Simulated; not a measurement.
# Hf4Pd12, a composed functional: a self-consistent calculation at fixed positions

Program: an electronic-structure code (development build), plane waves with its own PAW datasets. The cell is a known structure type with other elements put in, at an estimated volume. It was generated, and needn't be a real material.

## Input

Lengths are in Å, energies in eV and positions fractional. Keys for the starting density, mixing and convergence are left out.

```yaml
crystal:
  lattice:
    - [2.829762, 4.901288, 0.0]
    - [-2.829762, 4.901288, 0.0]
    - [0.0, 0.0, 9.313206]
  atoms:
    - { symbol: Hf, position: [0.0, 0.0, 0.0] }
    - { symbol: Hf, position: [0.0, 0.0, 0.5] }
    - { symbol: Hf, position: [0.3333, 0.3334, 0.25] }
    - { symbol: Hf, position: [0.6666, 0.6667, 0.75] }
    - { symbol: Pd, position: [0.833, 0.833, 0.25] }
    - { symbol: Pd, position: [0.167, 0.666, 0.75] }
    - { symbol: Pd, position: [0.334, 0.833, 0.25] }
    - { symbol: Pd, position: [0.167, 0.167, 0.75] }
    - { symbol: Pd, position: [0.833, 0.334, 0.25] }
    - { symbol: Pd, position: [0.666, 0.167, 0.75] }
    - { symbol: Pd, position: [0.5, 0.5, 0.0] }
    - { symbol: Pd, position: [0.5, 0.0, 0.5] }
    - { symbol: Pd, position: [0.0, 0.5, 0.0] }
    - { symbol: Pd, position: [0.5, 0.5, 0.5] }
    - { symbol: Pd, position: [0.5, 0.0, 0.0] }
    - { symbol: Pd, position: [0.0, 0.5, 0.5] }
kpoints:
  mp_grid: { grid: [4, 4, 2], shift: [0.0, 0.0, 0.0] }
magnetization:
  spin_polarized: false
scf:
  occupations: { method: fermi_dirac, width: 0.0655 }
  lower_state_search: "off"
hamiltonian:
  pseudopotentials: { kind: paw }
  xc: { exchange: r2scan, correlation: pbesol }
basis:
  ecutwfc: 500
```

## Result

- Free energy: -146921.9102 eV per cell, -9182.6194 eV per atom (its zero depends on the PAW datasets)
- Energy extrapolated to zero smearing: -146921.8936 eV per cell
- Valence electrons: 320
- k-points at the start of the run: 14
- Spin: not polarised

Electrons near each atom are the smooth valence density's integral over a sphere (radii in Å: Hf 1.40, Pd 1.40). The spheres may overlap, only waves up to 11 Å⁻¹ are summed, and the values aren't ionic charges.

| Atom | Electrons |
|---|---|
| Hf 1 | 23.92 |
| Hf 2 | 23.92 |
| Hf 3 | 23.92 |
| Hf 4 | 23.92 |
| Pd 5 | 17.48 |
| Pd 6 | 17.48 |
| Pd 7 | 17.48 |
| Pd 8 | 17.48 |
| Pd 9 | 17.48 |
| Pd 10 | 17.48 |
| Pd 11 | 17.48 |
| Pd 12 | 17.48 |
| Pd 13 | 17.48 |
| Pd 14 | 17.48 |
| Pd 15 | 17.48 |
| Pd 16 | 17.48 |

Long-wave Fourier components of the smooth valence density, as its integral over the cell times exp(-iG·r), in electrons:

| h k l | d, Å | Re | Im |
|---|---|---|---|
| 0 1 0 | 4.901 | 6.49 | 0.01 |
| 1 0 0 | 4.901 | 6.49 | -0.01 |
| 1 1 0 | 4.901 | 6.50 | 0.00 |
| 0 1 1 | 4.337 | -10.9 | 0.01 |
| 0 1 -1 | 4.337 | 10.9 | -0.01 |
| 1 0 1 | 4.337 | -10.9 | -0.01 |
| 1 0 -1 | 4.337 | 10.9 | 0.01 |
| 1 1 1 | 4.337 | 10.9 | 0.00 |
| 1 1 -1 | 4.337 | -10.9 | 0.00 |
| 0 1 2 | 3.376 | 17.7 | -0.01 |
| 0 1 -2 | 3.376 | 17.7 | -0.01 |
| 1 0 2 | 3.376 | 17.7 | 0.01 |
| 1 0 -2 | 3.376 | 17.7 | 0.01 |
| 1 1 2 | 3.376 | 17.7 | 0.00 |

This state isn't known to be the ground state.
